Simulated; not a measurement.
# Co2N2, r2SCAN: a self-consistent calculation at fixed positions

Program: an electronic-structure code (development build), plane waves with its own PAW datasets. The cell is a known structure type with other elements put in, at an estimated volume. It was generated, and needn't be a real material.

## Input

Lengths are in Å, energies in eV and positions fractional. Keys for the starting density, mixing and convergence are left out.

```yaml
crystal:
  lattice:
    - [4.11537718, 2.05768859, 2.05768859]
    - [2.05768859, 4.11537718, 2.05768859]
    - [2.05768859, 2.05768859, 4.11537718]
  symmetry: { detect: false, time_reversal: true }
  atoms:
    - { symbol: Co, position: [0.0, 0.0, 0.0], spin: 4.0 }
    - { symbol: Co, position: [0.5, 0.5, 0.5], spin: 4.0 }
    - { symbol: "N", position: [0.25, 0.25, 0.25] }
    - { symbol: "N", position: [0.75, 0.75, 0.75] }
kpoints:
  mp_grid: { grid: [7, 7, 7], shift: [0.5, 0.5, 0.5] }
magnetization:
  spin_polarized: true
scf:
  occupations: { method: fermi_dirac, width: 0.0518 }
hamiltonian:
  pseudopotentials: { kind: paw }
  xc: r2scan
basis:
  ecutwfc: 500
```

## Result

- Free energy: -11031.1263 eV per cell, -2757.7816 eV per atom (its zero depends on the PAW datasets)
- Energy extrapolated to zero smearing: -11031.1189 eV per cell
- Valence electrons: 44
- k-points at the start of the run: 172
- Spin: collinear, with every site's spin moment under 0.01 μB

Electrons near each atom are the smooth valence density's integral over a sphere (radii in Å: Co 1.39, N 1.02). The spheres may overlap, only waves up to 11 Å⁻¹ are summed, and the values aren't ionic charges.

| Atom | Electrons |
|---|---|
| Co 1 | 17.10 |
| Co 2 | 17.10 |
| N 3 | 4.93 |
| N 4 | 4.93 |

Long-wave Fourier components of the smooth valence density, as its integral over the cell times exp(-iG·r), in electrons:

| h k l | d, Å | Re | Im |
|---|---|---|---|
| 0 1 1 | 2.376 | 16.5 | 0.00 |
| 1 0 1 | 2.376 | 16.5 | 0.00 |
| 1 1 0 | 2.376 | 16.5 | 0.00 |
| 2 2 2 | 2.376 | 16.5 | 0.00 |
| 1 1 2 | 2.058 | 23.9 | 0.00 |
| 1 2 1 | 2.058 | 23.9 | 0.00 |
| 2 1 1 | 2.058 | 23.9 | 0.00 |
| 0 1 -1 | 1.455 | 15.5 | 0.00 |
| 1 0 -1 | 1.455 | 15.5 | 0.00 |
| 1 -1 0 | 1.455 | 15.5 | 0.00 |
| 2 3 3 | 1.455 | 15.5 | 0.00 |
| 3 2 3 | 1.455 | 15.5 | 0.00 |
| 3 3 2 | 1.455 | 15.5 | 0.00 |
| 0 0 2 | 1.241 | 9.75 | 0.00 |

This state isn't known to be the ground state.
